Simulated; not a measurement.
# TmNiSb, PBE: a self-consistent calculation at fixed positions

Program: an electronic-structure code (development build), plane waves with its own PAW datasets. The cell matches entry 1523481 of the Crystallography Open Database, at 1.046 times its volume per atom.

## Input

Lengths are in Å, energies in eV and positions fractional. Keys for the starting density, mixing and convergence are left out.

```yaml
crystal:
  lattice:
    - [0.0, 3.167535, 3.167535]
    - [3.167535, 0.0, 3.167535]
    - [3.167535, 3.167535, 0.0]
  atoms:
    - { symbol: Tm, position: [0.5, 0.5, 0.5] }
    - { symbol: Ni, position: [0.25, 0.25, 0.25] }
    - { symbol: Sb, position: [0.0, 0.0, 0.0] }
kpoints:
  mp_grid: { grid: [5, 5, 5], shift: [0.0, 0.0, 0.0] }
magnetization:
  spin_polarized: false
scf:
  occupations: { method: gaussian, width: 0.291 }
  lower_state_search: "off"
hamiltonian:
  pseudopotentials: { kind: paw }
  xc: pbe
basis:
  ecutwfc: 420
```

## Result

- Free energy: -25237.7522 eV per cell, -8412.5841 eV per atom (its zero depends on the PAW datasets)
- Energy extrapolated to zero smearing: -25237.4960 eV per cell
- Valence electrons: 56
- k-points at the start of the run: 10
- Spin: not polarised

Electrons near each atom are the smooth valence density's integral over a sphere (radii in Å: Tm 1.40, Ni 1.38, Sb 1.40). The spheres may overlap, only waves up to 11 Å⁻¹ are summed, and the values aren't ionic charges.

| Atom | Electrons |
|---|---|
| Tm 1 | 21.02 |
| Ni 2 | 17.76 |
| Sb 3 | 13.28 |

Long-wave Fourier components of the smooth valence density, as its integral over the cell times exp(-iG·r), in electrons:

| h k l | d, Å | Re | Im |
|---|---|---|---|
| 0 0 1 | 3.658 | -7.14 | -14.9 |
| 0 1 0 | 3.658 | -7.14 | -14.9 |
| 1 0 0 | 3.658 | -7.14 | -14.9 |
| 1 1 1 | 3.658 | -7.14 | 14.9 |
| 0 1 1 | 3.167 | 11.5 | 0.00 |
| 1 0 1 | 3.167 | 11.5 | 0.00 |
| 1 1 0 | 3.167 | 11.5 | 0.00 |
| 0 1 -1 | 2.240 | 30.9 | 0.00 |
| 1 0 -1 | 2.240 | 30.9 | 0.00 |
| 1 1 2 | 2.240 | 30.9 | 0.00 |
| 1 2 1 | 2.240 | 30.9 | 0.00 |
| 1 -1 0 | 2.240 | 30.9 | 0.00 |
| 2 1 1 | 2.240 | 30.9 | 0.00 |
| 0 1 2 | 1.910 | -5.59 | 10.0 |

This state isn't known to be the ground state.
